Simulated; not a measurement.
# Tm4Te4, PBE: a self-consistent calculation at fixed positions

Program: an electronic-structure code (development build), plane waves with its own PAW datasets. The cell is strained, with displaced atoms. It was generated, and needn't be a real material.

## Input

Lengths are in Å, energies in eV and positions fractional. Keys for the starting density, mixing and convergence are left out.

```yaml
crystal:
  lattice:
    - [-3.215586, 3.284868, 6.638828]
    - [3.282871, -3.253898, 6.656986]
    - [3.245172, 3.265326, 0.024564]
  atoms:
    - { symbol: Tm, position: [0.23849, 0.257144, 0.01535] }
    - { symbol: Tm, position: [0.256458, 0.740674, 0.499936] }
    - { symbol: Tm, position: [0.733614, 0.258833, 0.509322] }
    - { symbol: Tm, position: [0.760841, 0.753422, 0.986401] }
    - { symbol: Te, position: [0.994536, 0.008264, 0.989705] }
    - { symbol: Te, position: [0.001689, 0.499506, 0.516664] }
    - { symbol: Te, position: [0.492016, 0.000636, 0.513645] }
    - { symbol: Te, position: [0.507924, 0.4964, 0.004575] }
kpoints:
  mp_grid: { grid: [3, 3, 4], shift: [0.5, 0.0, 0.5] }
magnetization:
  spin_polarized: false
scf:
  occupations: { method: fermi_dirac }
  lower_state_search: "off"
hamiltonian:
  pseudopotentials: { kind: paw }
  xc: pbe
basis:
  ecutwfc: 420
```

## Result

- Free energy: -79577.6596 eV per cell, -9947.2075 eV per atom (its zero depends on the PAW datasets)
- Energy extrapolated to zero smearing: -79576.9333 eV per cell
- Valence electrons: 156
- k-points at the start of the run: 18
- Spin: not polarised

Electrons near each atom are the smooth valence density's integral over a sphere (radii in Å: Tm 1.40, Te 1.40). The spheres may overlap, only waves up to 11 Å⁻¹ are summed, and the values aren't ionic charges.

| Atom | Electrons |
|---|---|
| Tm 1 | 20.77 |
| Tm 2 | 20.76 |
| Tm 3 | 20.78 |
| Tm 4 | 20.77 |
| Te 5 | 14.16 |
| Te 6 | 14.20 |
| Te 7 | 14.16 |
| Te 8 | 14.20 |

Long-wave Fourier components of the smooth valence density, as the integral over the cell of the density times exp(-iG·r), in electrons:

| h k l | d, Å | Re | Im |
|---|---|---|---|
| 0 1 0 | 7.590 | -2.91 | -1.19 |
| 1 0 0 | 7.562 | -0.04 | 0.25 |
| 1 1 0 | 6.648 | 0.07 | 1.47 |
| 1 -1 0 | 4.609 | 0.12 | -0.12 |
| 0 0 1 | 4.603 | -0.04 | 3.76 |
| 1 2 0 | 4.000 | -3.25 | -1.25 |
| 2 1 0 | 3.988 | -7.79 | 2.38 |
| 1 0 1 | 3.952 | 0.83 | 2.99 |
| 0 1 1 | 3.938 | -0.59 | 0.14 |
| 0 1 -1 | 3.934 | 3.75 | -1.69 |
| 1 0 -1 | 3.913 | 9.34 | 0.63 |
| 1 1 1 | 3.803 | -25.8 | -0.65 |
| 0 2 0 | 3.795 | -25.5 | 1.57 |
| 2 0 0 | 3.781 | -25.1 | -1.79 |

This state isn't known to be the ground state. Spin polarisation was switched off, and a magnetic state may lie much lower.
